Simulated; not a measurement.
# Si4Th2Os4, r2SCAN: a self-consistent calculation at fixed positions

Program: an electronic-structure code (development build), plane waves with its own PAW datasets. The cell is strained, with displaced atoms. It was generated, and needn't be a real material.

## Input

Lengths are in Å, energies in eV and positions fractional. Keys for the starting density, mixing and convergence are left out.

```yaml
crystal:
  lattice:
    - [-2.136124, 6.24636, 4.871615]
    - [4.184697, -0.028706, -0.000612]
    - [2.078711, 2.059894, -4.867659]
  atoms:
    - { symbol: Si, position: [0.206782, 0.37219, 0.439773] }
    - { symbol: Si, position: [0.685442, 0.350112, 0.946486] }
    - { symbol: Si, position: [0.30757, 0.583022, 0.081794] }
    - { symbol: Si, position: [0.816205, 0.639081, 0.542041] }
    - { symbol: Th, position: [0.997029, 0.973686, 0.023271] }
    - { symbol: Th, position: [0.486613, 0.013743, 0.482943] }
    - { symbol: Os, position: [0.378329, 0.251862, 0.885626] }
    - { symbol: Os, position: [0.872404, 0.270541, 0.386918] }
    - { symbol: Os, position: [0.124765, 0.727424, 0.632382] }
    - { symbol: Os, position: [0.611517, 0.713156, 0.149462] }
kpoints:
  mp_grid: { grid: [3, 5, 4], shift: [0.5, 0.5, 0.0] }
magnetization:
  spin_polarized: false
scf:
  occupations: { method: methfessel_paxton, width: 0.0668 }
  lower_state_search: "off"
hamiltonian:
  pseudopotentials: { kind: paw }
  xc: r2scan
basis:
  ecutwfc: 500
```

## Result

- Free energy: -74642.5701 eV per cell, -7464.2570 eV per atom (its zero depends on the PAW datasets)
- Energy extrapolated to zero smearing: -74642.5703 eV per cell
- Valence electrons: 104
- k-points at the start of the run: 31
- Spin: not polarised

Electrons near each atom are the smooth valence density's integral over a sphere (radii in Å: Si 1.40, Th 1.40, Os 1.40). The spheres may overlap, only waves up to 11 Å⁻¹ are summed, and the values aren't ionic charges.

| Atom | Electrons |
|---|---|
| Si 1 | 4.11 |
| Si 2 | 3.97 |
| Si 3 | 4.31 |
| Si 4 | 4.41 |
| Th 5 | 8.55 |
| Th 6 | 8.63 |
| Os 7 | 15.22 |
| Os 8 | 15.25 |
| Os 9 | 15.15 |
| Os 10 | 15.29 |

Long-wave Fourier components of the smooth valence density, as its integral over the cell times exp(-iG·r), in electrons:

| h k l | d, Å | Re | Im |
|---|---|---|---|
| 1 0 0 | 7.642 | -1.45 | -1.38 |
| 0 0 1 | 5.112 | -1.45 | -3.55 |
| 1 0 -1 | 4.868 | -35.8 | -4.34 |
| 1 -1 -1 | 3.845 | 10.4 | 1.15 |
| 0 1 0 | 3.844 | 0.44 | -0.38 |
| 2 0 0 | 3.821 | 7.96 | 1.66 |
| 1 0 1 | 3.819 | 6.04 | 0.62 |
| 1 -1 0 | 3.689 | -0.56 | -2.95 |
| 0 1 1 | 3.650 | 1.23 | 0.56 |
| 2 0 -1 | 3.527 | 2.15 | 1.41 |
| 2 -1 -1 | 3.253 | 2.68 | -0.07 |
| 1 1 0 | 3.225 | 0.62 | 0.23 |
| 2 -1 0 | 2.968 | -24.6 | 0.45 |
| 1 1 1 | 2.928 | -24.1 | 0.99 |

This state isn't known to be the ground state.
